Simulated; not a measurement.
# Th2O2S2, a composed functional: a self-consistent calculation at fixed positions

Program: an electronic-structure code (development build), plane waves with its own PAW datasets. The cell matches entry 9009185 of the Crystallography Open Database, at 1.037 times its volume per atom.

## Input

Lengths are in Å, energies in eV and positions fractional. Keys for the starting density, mixing and convergence are left out.

```yaml
crystal:
  lattice:
    - [4.011, 0.0, 0.0]
    - [0.0, 4.011, 0.0]
    - [0.0, 0.0, 6.827707]
  atoms:
    - { symbol: Th, position: [0.0, 0.5, 0.2] }
    - { symbol: Th, position: [0.5, 0.0, 0.8] }
    - { symbol: O, position: [0.0, 0.0, 0.0] }
    - { symbol: O, position: [0.5, 0.5, 0.0] }
    - { symbol: S, position: [0.0, 0.5, 0.647] }
    - { symbol: S, position: [0.5, 0.0, 0.353] }
kpoints:
  mp_grid: { grid: [5, 5, 3], shift: [0.5, 0.5, 0.5] }
magnetization:
  spin_polarized: false
scf:
  occupations: { method: fermi_dirac, width: 0.0816 }
  lower_state_search: "off"
hamiltonian:
  pseudopotentials: { kind: paw }
  xc: { exchange: r2scan, correlation: pbe }
basis:
  ecutwfc: 500
```

## Result

- Free energy: -29449.2034 eV per cell, -4908.2006 eV per atom (its zero depends on the PAW datasets)
- Energy extrapolated to zero smearing: -29449.2034 eV per cell
- Valence electrons: 48
- k-points at the start of the run: 12
- Spin: not polarised

Electrons near each atom are the smooth valence density's integral over a sphere (radii in Å: Th 1.40, O 0.95, S 1.32). The spheres may overlap, only waves up to 11 Å⁻¹ are summed, and the values aren't ionic charges.

| Atom | Electrons |
|---|---|
| Th 1 | 8.43 |
| Th 2 | 8.43 |
| O 3 | 5.78 |
| O 4 | 5.78 |
| S 5 | 5.46 |
| S 6 | 5.46 |

Long-wave Fourier components of the smooth valence density, as its integral over the cell times exp(-iG·r), in electrons:

| h k l | d, Å | Re | Im |
|---|---|---|---|
| 0 0 1 | 6.828 | 10.9 | 0.00 |
| 0 1 1 | 3.458 | 0.00 | 3.92 |
| 0 1 -1 | 3.458 | 0.00 | -3.92 |
| 1 0 1 | 3.458 | 0.00 | -3.92 |
| 1 0 -1 | 3.458 | 0.00 | 3.92 |
| 0 0 2 | 3.414 | 0.27 | 0.00 |
| 1 1 0 | 2.836 | -2.85 | 0.00 |
| 1 -1 0 | 2.836 | -2.85 | 0.00 |
| 1 1 1 | 2.619 | 9.01 | 0.00 |
| 1 1 -1 | 2.619 | 9.01 | 0.00 |
| 1 -1 1 | 2.619 | 9.01 | 0.00 |
| 1 -1 -1 | 2.619 | 9.01 | 0.00 |
| 0 1 2 | 2.600 | 0.00 | 7.10 |
| 0 1 -2 | 2.600 | 0.00 | -7.10 |

This state isn't known to be the ground state.
